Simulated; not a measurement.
# RuN2H2, r2SCAN0: a self-consistent calculation at fixed positions

Program: an electronic-structure code (development build), plane waves with its own PAW datasets. The cell is a known structure type with other elements put in, then strained and with its atoms displaced. It was generated, and needn't be a real material.

## Input

Lengths are in Å, energies in eV and positions fractional. Keys for the starting density, mixing and convergence are left out.

```yaml
crystal:
  lattice:
    - [3.320279, -0.009496, -0.006096]
    - [-1.668363, 2.860495, 0.007604]
    - [-0.008904, 0.007682, 4.853692]
  atoms:
    - { symbol: Ru, position: [0.996768, 0.963199, 0.989544], spin: 2.0 }
    - { symbol: "N", position: [0.369946, 0.679505, 0.223877] }
    - { symbol: "N", position: [0.641374, 0.297736, 0.785511] }
    - { symbol: H, position: [0.311791, 0.650187, 0.432994] }
    - { symbol: H, position: [0.650649, 0.308943, 0.552025] }
kpoints:
  mp_grid: { grid: [6, 6, 4], shift: [0, 0, 0] }
magnetization:
  spin_polarized: true
scf:
  occupations: { method: fermi_dirac }
hamiltonian:
  pseudopotentials: { kind: paw }
  xc: r2scan0
basis:
  ecutwfc: 500
```

## Result

- Free energy: -6688.7133 eV per cell, -1337.7427 eV per atom (its zero depends on the PAW datasets)
- Energy extrapolated to zero smearing: -6688.7133 eV per cell
- Valence electrons: 28
- k-points at the start of the run: 76
- Spin: collinear
- Total spin moment of the cell: about 2.0 μB

Electrons near each atom are the smooth valence density's integral over a sphere (radii in Å: Ru 1.40, N 1.02, H 0.66). The spheres may overlap, only waves up to 11 Å⁻¹ are summed, and the values aren't ionic charges. The spin moments are the program's own, from other spheres that don't overlap.

| Atom | Electrons | Spin moment, μB |
|---|---|---|
| Ru 1 | 14.91 | 1.37 |
| N 2 | 5.00 | 0.05 |
| N 3 | 4.97 | 0.03 |
| H 4 | 0.94 | 0.00 |
| H 5 | 0.77 | 0.00 |

Long-wave Fourier components of the smooth valence density, as its integral over the cell times exp(-iG·r), in electrons:

| h k l | d, Å | Re | Im |
|---|---|---|---|
| 0 0 1 | 4.854 | 13.0 | 0.69 |
| 1 -1 0 | 2.878 | 5.37 | -1.57 |
| 1 0 0 | 2.863 | 4.30 | 0.27 |
| 0 1 0 | 2.856 | 6.01 | 1.87 |
| 1 -1 -1 | 2.481 | 2.19 | -1.74 |
| 1 -1 1 | 2.470 | 12.8 | -1.69 |
| 1 0 -1 | 2.468 | 11.9 | -0.34 |
| 0 1 1 | 2.465 | 12.8 | 2.59 |
| 1 0 1 | 2.465 | 2.93 | 1.01 |
| 0 1 -1 | 2.458 | 2.18 | 0.71 |
| 0 0 2 | 2.427 | 2.86 | 1.33 |
| 1 -1 -2 | 1.859 | 5.15 | -1.69 |
| 1 0 -2 | 1.853 | 7.37 | -0.50 |
| 0 1 2 | 1.852 | 6.40 | 1.64 |

This state isn't known to be the ground state.
